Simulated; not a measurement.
# FeF6Rb2K, r2SCAN: a self-consistent calculation at fixed positions

Program: an electronic-structure code (development build), plane waves with its own PAW datasets. The cell is strained, with displaced atoms. It was generated, and needn't be a real material.

## Input

Lengths are in Å, energies in eV and positions fractional. Keys for the starting density, mixing and convergence are left out.

```yaml
crystal:
  lattice:
    - [-0.103192, 4.336255, 4.688545]
    - [4.41584, -0.143612, 4.728965]
    - [4.214836, 4.175671, 0.057392]
  atoms:
    - { symbol: Fe, position: [0.003576, 0.998659, 0.00662] }
    - { symbol: F, position: [0.801539, 0.233877, 0.201204] }
    - { symbol: F, position: [0.240051, 0.78433, 0.227961] }
    - { symbol: F, position: [0.213876, 0.819022, 0.766275] }
    - { symbol: F, position: [0.80442, 0.179093, 0.796734] }
    - { symbol: F, position: [0.182335, 0.20623, 0.819074] }
    - { symbol: F, position: [0.831314, 0.807316, 0.182512] }
    - { symbol: Rb, position: [0.259055, 0.280383, 0.217162] }
    - { symbol: Rb, position: [0.722358, 0.771354, 0.750847] }
    - { symbol: K, position: [0.50547, 0.48657, 0.491617] }
kpoints:
  mp_grid: { grid: [4, 4, 4], shift: [0.5, 0.0, 0.5] }
magnetization:
  spin_polarized: false
scf:
  occupations: { method: fermi_dirac, width: 0.039 }
  lower_state_search: "off"
hamiltonian:
  pseudopotentials: { kind: paw }
  xc: r2scan
basis:
  ecutwfc: 500
```

## Result

- Free energy: -17451.6949 eV per cell, -1745.1695 eV per atom (its zero depends on the PAW datasets)
- Energy extrapolated to zero smearing: -17451.6473 eV per cell
- Valence electrons: 85
- k-points at the start of the run: 32
- Spin: not polarised

Electrons near each atom are the smooth valence density's integral over a sphere (radii in Å: Fe 1.40, F 0.96, Rb 1.40, K 1.40). The spheres may overlap, only waves up to 11 Å⁻¹ are summed, and the values aren't ionic charges.

| Atom | Electrons |
|---|---|
| Fe 1 | 17.71 |
| F 2 | 6.75 |
| F 3 | 6.73 |
| F 4 | 6.75 |
| F 5 | 6.78 |
| F 6 | 6.76 |
| F 7 | 6.81 |
| Rb 8 | 7.44 |
| Rb 9 | 7.44 |
| K 10 | 7.91 |

Long-wave Fourier components of the smooth valence density, as its integral over the cell times exp(-iG·r), in electrons:

| h k l | d, Å | Re | Im |
|---|---|---|---|
| 0 1 0 | 5.292 | 18.2 | -0.69 |
| 1 0 0 | 5.232 | 17.4 | -1.02 |
| 1 1 1 | 5.052 | 15.4 | -2.37 |
| 0 0 1 | 4.969 | 18.9 | -0.77 |
| 1 1 0 | 4.679 | 24.4 | -0.89 |
| 0 1 1 | 4.358 | 21.7 | 1.79 |
| 1 0 1 | 4.320 | 21.8 | -0.01 |
| 1 2 1 | 3.224 | 18.2 | 3.12 |
| 2 1 1 | 3.182 | 18.6 | 1.77 |
| 1 -1 0 | 3.181 | 17.5 | 2.29 |
| 0 1 -1 | 3.166 | 18.4 | -6.12 |
| 1 0 -1 | 3.155 | 19.7 | 0.48 |
| 1 1 2 | 2.966 | 14.6 | 1.42 |
| 1 2 0 | 2.815 | 5.15 | -0.42 |

This state isn't known to be the ground state.
